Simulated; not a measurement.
# Fe4Si2O8, PBE +U: a self-consistent calculation at fixed positions

Program: an electronic-structure code (development build), plane waves with its own PAW datasets. The cell matches entry 9005825 of the Crystallography Open Database, at 0.991 times its volume per atom.

## Input

Lengths are in Å, energies in eV and positions fractional. Keys for the starting density, mixing and convergence are left out.

```yaml
crystal:
  lattice:
    - [0.0, 4.14380348, 4.14380348]
    - [4.14380348, 0.0, 4.14380348]
    - [4.14380348, 4.14380348, 0.0]
  atoms:
    - { symbol: Fe, position: [0.625, 0.625, 0.625], spin: 4.0 }
    - { symbol: Fe, position: [0.125, 0.625, 0.625], spin: -4.0 }
    - { symbol: Fe, position: [0.625, 0.625, 0.125], spin: 4.0 }
    - { symbol: Fe, position: [0.625, 0.125, 0.625], spin: -4.0 }
    - { symbol: Si, position: [0.0, 0.0, 0.0] }
    - { symbol: Si, position: [0.25, 0.25, 0.25] }
    - { symbol: O, position: [0.3657, 0.3657, 0.3657] }
    - { symbol: O, position: [0.3471, 0.8843, 0.8843] }
    - { symbol: O, position: [0.3657, 0.3657, 0.9029] }
    - { symbol: O, position: [0.8843, 0.3471, 0.8843] }
    - { symbol: O, position: [0.9029, 0.3657, 0.3657] }
    - { symbol: O, position: [0.8843, 0.8843, 0.8843] }
    - { symbol: O, position: [0.3657, 0.9029, 0.3657] }
    - { symbol: O, position: [0.8843, 0.8843, 0.3471] }
kpoints:
  mp_grid: { grid: [4, 4, 4], shift: [0.0, 0.0, 0.0] }
magnetization:
  spin_polarized: true
scf:
  occupations: { method: fermi_dirac }
hamiltonian:
  pseudopotentials: { kind: paw }
  xc: pbe
  hubbard:
    projectors: all-electron-ortho-atomic
    sites: [{ species: Fe, l: d, u_eff: 4.06 }]
basis:
  ecutwfc: 420
```

## Result

- Free energy: -23732.6795 eV per cell, -1695.1914 eV per atom (its zero depends on the PAW datasets)
- Energy extrapolated to zero smearing: -23732.6795 eV per cell
- Valence electrons: 120
- k-points at the start of the run: 18
- Spin: collinear
- Total spin moment of the cell: about 0.0 μB

Electrons near each atom are the smooth valence density's integral over a sphere (radii in Å: Fe 1.40, Si 1.40, O 0.95). The spheres may overlap, only waves up to 11 Å⁻¹ are summed, and the values aren't ionic charges. The spin moments are the program's own, from other spheres that don't overlap.

| Atom | Electrons | Spin moment, μB |
|---|---|---|
| Fe 1 | 15.38 | 3.46 |
| Fe 2 | 15.38 | -3.46 |
| Fe 3 | 15.38 | 3.46 |
| Fe 4 | 15.38 | -3.46 |
| Si 5 | 6.66 | 0.00 |
| Si 6 | 6.66 | 0.00 |
| O 7 | 5.84 | -0.03 |
| O 8 | 5.84 | 0.03 |
| O 9 | 5.84 | -0.03 |
| O 10 | 5.84 | 0.03 |
| O 11 | 5.84 | 0.03 |
| O 12 | 5.84 | -0.03 |
| O 13 | 5.84 | 0.03 |
| O 14 | 5.84 | -0.03 |

Long-wave Fourier components of the smooth valence density, as its integral over the cell times exp(-iG·r), in electrons:

| h k l | d, Å | Re | Im |
|---|---|---|---|
| 0 0 1 | 4.785 | -14.4 | 14.4 |
| 0 1 0 | 4.785 | -14.4 | 14.4 |
| 1 0 0 | 4.785 | -14.4 | 14.4 |
| 1 1 1 | 4.785 | -14.4 | -14.4 |
| 0 1 -1 | 2.930 | 2.33 | 0.00 |
| 1 0 -1 | 2.930 | 2.33 | 0.00 |
| 1 1 2 | 2.930 | 2.31 | 0.00 |
| 1 2 1 | 2.930 | 2.33 | 0.00 |
| 1 -1 0 | 2.930 | 2.31 | 0.00 |
| 2 1 1 | 2.930 | 2.33 | 0.00 |
| 0 1 2 | 2.499 | 15.4 | 15.4 |
| 0 2 1 | 2.499 | 15.4 | 15.4 |
| 1 0 2 | 2.499 | 15.4 | 15.4 |
| 1 1 -1 | 2.499 | 15.4 | -15.4 |

This state isn't known to be the ground state.
